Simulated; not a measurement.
# Fe4O12Ba4, PBE: a self-consistent calculation at fixed positions

Program: an electronic-structure code (development build), plane waves with its own PAW datasets. The cell is a slab in vacuum. It was generated, and needn't be a real material.

## Input

Lengths are in Å, energies in eV and positions fractional. Keys for the starting density, mixing and convergence are left out.

```yaml
crystal:
  lattice:
    - [3.99625, 0.0, 0.0]
    - [0.046227, 3.992705, 0.0]
    - [0.0, 0.0, 23.575689]
  atoms:
    - { symbol: Fe, position: [0.532105, 0.538975, 0.034548] }
    - { symbol: Fe, position: [0.470497, 0.487846, 0.22455] }
    - { symbol: Fe, position: [0.442824, 0.427921, 0.384403] }
    - { symbol: Fe, position: [0.484934, 0.523325, 0.554412] }
    - { symbol: O, position: [0.943084, 0.540745, 0.048818] }
    - { symbol: O, position: [0.974128, 0.516892, 0.218428] }
    - { symbol: O, position: [0.913383, 0.4892, 0.383577] }
    - { symbol: O, position: [0.984665, 0.48529, 0.550646] }
    - { symbol: O, position: [0.533304, 0.454696, 0.125707] }
    - { symbol: O, position: [0.520403, 0.504242, 0.299636] }
    - { symbol: O, position: [0.520767, 0.564595, 0.470427] }
    - { symbol: O, position: [0.475767, 0.507172, 0.635631] }
    - { symbol: O, position: [0.53419, 0.944598, 0.041641] }
    - { symbol: O, position: [0.571472, 0.998975, 0.217976] }
    - { symbol: O, position: [0.557432, 0.99718, 0.381711] }
    - { symbol: O, position: [0.51647, 0.099989, 0.561389] }
    - { symbol: Ba, position: [0.001194, 0.006267, 0.118138] }
    - { symbol: Ba, position: [0.946553, 0.978122, 0.300267] }
    - { symbol: Ba, position: [0.959154, 0.031222, 0.467527] }
    - { symbol: Ba, position: [0.050169, 0.028991, 0.638703] }
kpoints:
  mp_grid: { grid: [5, 5, 1], shift: [0.0, 0.0, 0.0] }
magnetization:
  spin_polarized: false
scf:
  occupations: { method: fermi_dirac }
  lower_state_search: "off"
hamiltonian:
  pseudopotentials: { kind: paw }
  xc: pbe
basis:
  ecutwfc: 420
```

## Result

- Free energy: -48528.0344 eV per cell, -2426.4017 eV per atom (its zero depends on the PAW datasets)
- Energy extrapolated to zero smearing: -48527.5486 eV per cell
- Valence electrons: 176
- k-points at the start of the run: 13
- Spin: not polarised

Electrons near each atom are the smooth valence density's integral over a sphere (radii in Å: Fe 1.40, O 0.95, Ba 1.40). The spheres may overlap, only waves up to 11 Å⁻¹ are summed, and the values aren't ionic charges.

| Atom | Electrons |
|---|---|
| Fe 1 | 16.94 |
| Fe 2 | 16.21 |
| Fe 3 | 16.26 |
| Fe 4 | 16.69 |
| O 5 | 5.67 |
| O 6 | 5.55 |
| O 7 | 5.60 |
| O 8 | 5.60 |
| O 9 | 5.49 |
| O 10 | 5.65 |
| O 11 | 5.58 |
| O 12 | 5.59 |
| O 13 | 5.68 |
| O 14 | 5.55 |
| O 15 | 5.64 |
| O 16 | 5.68 |
| Ba 17 | 7.44 |
| Ba 18 | 7.51 |
| Ba 19 | 7.45 |
| Ba 20 | 7.41 |

Long-wave Fourier components of the smooth valence density, as its integral over the cell times exp(-iG·r), in electrons:

| h k l | d, Å | Re | Im |
|---|---|---|---|
| 0 0 1 | 23.576 | -34.2 | -60.4 |
| 0 0 2 | 11.788 | 22.7 | -28.0 |
| 0 0 3 | 7.859 | 10.6 | 3.69 |
| 0 0 4 | 5.894 | 0.82 | -24.3 |
| 0 0 5 | 4.715 | 29.2 | -15.2 |
| 1 0 0 | 3.996 | -50.0 | 8.98 |
| 0 1 0 | 3.993 | -49.7 | -2.25 |
| 1 0 1 | 3.940 | 14.6 | 23.3 |
| 1 0 -1 | 3.940 | 0.02 | -12.7 |
| 0 1 1 | 3.937 | 5.77 | 28.2 |
| 0 1 -1 | 3.937 | 9.35 | -8.60 |
| 0 0 6 | 3.929 | -16.7 | -45.0 |
| 1 0 2 | 3.784 | -10.7 | 9.48 |
| 1 0 -2 | 3.784 | -9.96 | -1.24 |

This state isn't known to be the ground state.
